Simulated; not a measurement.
# Sc2Ag2, a composed functional: a self-consistent calculation at fixed positions

Program: an electronic-structure code (development build), plane waves with its own PAW datasets. The cell is strained, with displaced atoms. It was generated, and needn't be a real material.

## Input

Lengths are in Å, energies in eV and positions fractional. Keys for the starting density, mixing and convergence are left out.

```yaml
crystal:
  lattice:
    - [3.44296, 0.001382, -3.441645]
    - [0.002184, 3.436941, 0.000801]
    - [3.434086, 0.002985, 3.432772]
  atoms:
    - { symbol: Sc, position: [0.968648, 0.544098, 0.524739] }
    - { symbol: Sc, position: [0.501202, 0.467058, 0.998711] }
    - { symbol: Ag, position: [0.972435, 0.991061, 0.985356] }
    - { symbol: Ag, position: [0.493119, 0.991963, 0.509003] }
kpoints:
  mp_grid: { grid: [2, 3, 2], shift: [0, 0, 0] }
magnetization:
  spin_polarized: false
scf:
  occupations: { method: fermi_dirac }
hamiltonian:
  pseudopotentials: { kind: paw }
  xc:
    exchange: pbe
    correlation: pbe
    exx: { coeff: 0.362, omega: 0.248 }
basis:
  ecutwfc: 420
```

## Result

The hybrid ran on the mesh above. Its free energy and density were then corrected to a 4×5×4 mesh, by adding the change that a PBE run showed between the two meshes.

- Free energy: -19463.5648 eV per cell, -4865.8912 eV per atom (its zero depends on the PAW datasets)
- Valence electrons: 60
- k-points at the start of the run: 8
- Spin: not polarised

Electrons near each atom are the smooth valence density's integral over a sphere (radii in Å: Sc 1.40, Ag 1.40). The spheres may overlap, only waves up to 11 Å⁻¹ are summed, and the values aren't ionic charges.

| Atom | Electrons |
|---|---|
| Sc 1 | 9.34 |
| Sc 2 | 9.32 |
| Ag 3 | 18.25 |
| Ag 4 | 18.24 |

Long-wave Fourier components of the smooth valence density, as its integral over the cell times exp(-iG·r), in electrons:

| h k l | d, Å | Re | Im |
|---|---|---|---|
| 1 0 0 | 4.868 | -0.39 | 3.83 |
| 0 0 1 | 4.856 | 0.06 | 3.80 |
| 1 0 1 | 3.438 | 13.5 | 3.18 |
| 1 0 -1 | 3.437 | 14.3 | 0.23 |
| 0 1 0 | 3.437 | 14.3 | 1.96 |
| 1 1 0 | 2.808 | -0.37 | 3.26 |
| 1 -1 0 | 2.807 | 0.42 | -2.39 |
| 0 1 1 | 2.807 | -0.54 | -1.83 |
| 0 1 -1 | 2.804 | 0.13 | -3.59 |
| 2 0 0 | 2.434 | 30.1 | 6.35 |
| 1 1 1 | 2.432 | 30.3 | 3.57 |
| 1 -1 -1 | 2.431 | 30.0 | 2.63 |
| 1 1 -1 | 2.430 | 30.7 | 4.35 |
| 1 -1 1 | 2.429 | 30.4 | 2.05 |

This state isn't known to be the ground state.
